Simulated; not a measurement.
# PtLa, PBE: a self-consistent calculation at fixed positions

Program: an electronic-structure code (development build), plane waves with its own PAW datasets. The cell is a known structure type with other elements put in, then strained and with its atoms displaced. It was generated, and needn't be a real material.

## Input

Lengths are in Å, energies in eV and positions fractional. Keys for the starting density, mixing and convergence are left out.

```yaml
crystal:
  lattice:
    - [3.905002, 0.035084, 0.029519]
    - [0.035084, 3.844266, 0.022434]
    - [0.029519, 0.022434, 3.882647]
  atoms:
    - { symbol: Pt, position: [0.097893, 0.983328, 0.9736] }
    - { symbol: La, position: [0.559703, 0.539039, 0.574741] }
kpoints:
  mp_grid: { grid: [5, 5, 5], shift: [0.0, 0.0, 0.0] }
magnetization:
  spin_polarized: false
scf:
  occupations: { method: fermi_dirac }
  lower_state_search: "off"
hamiltonian:
  pseudopotentials: { kind: paw }
  xc: pbe
basis:
  ecutwfc: 420
```

## Result

- Free energy: -18774.8728 eV per cell, -9387.4364 eV per atom (its zero depends on the PAW datasets)
- Energy extrapolated to zero smearing: -18774.8450 eV per cell
- Valence electrons: 29
- k-points at the start of the run: 63
- Spin: not polarised

Electrons near each atom are the smooth valence density's integral over a sphere (radii in Å: Pt 1.40, La 1.40). The spheres may overlap, only waves up to 11 Å⁻¹ are summed, and the values aren't ionic charges.

| Atom | Electrons |
|---|---|
| Pt 1 | 16.84 |
| La 2 | 8.16 |

Long-wave Fourier components of the smooth valence density, as its integral over the cell times exp(-iG·r), in electrons:

| h k l | d, Å | Re | Im |
|---|---|---|---|
| 1 0 0 | 3.904 | 5.53 | -5.62 |
| 0 0 1 | 3.882 | 8.01 | 4.85 |
| 0 1 0 | 3.844 | 7.67 | 2.80 |
| 1 0 1 | 2.774 | 11.3 | -6.93 |
| 1 1 0 | 2.764 | 11.5 | -6.87 |
| 0 1 1 | 2.747 | 12.1 | 0.48 |
| 1 0 -1 | 2.732 | 10.3 | -6.66 |
| 0 1 -1 | 2.716 | 13.0 | 0.13 |
| 1 -1 0 | 2.715 | 10.6 | -6.91 |
| 1 1 1 | 2.272 | 6.24 | -0.61 |
| 1 1 -1 | 2.232 | 3.76 | -4.40 |
| 1 -1 1 | 2.227 | 4.64 | -2.76 |
| 1 -1 -1 | 2.222 | 2.71 | -6.49 |
| 2 0 0 | 1.952 | 2.94 | -6.59 |

This state isn't known to be the ground state.
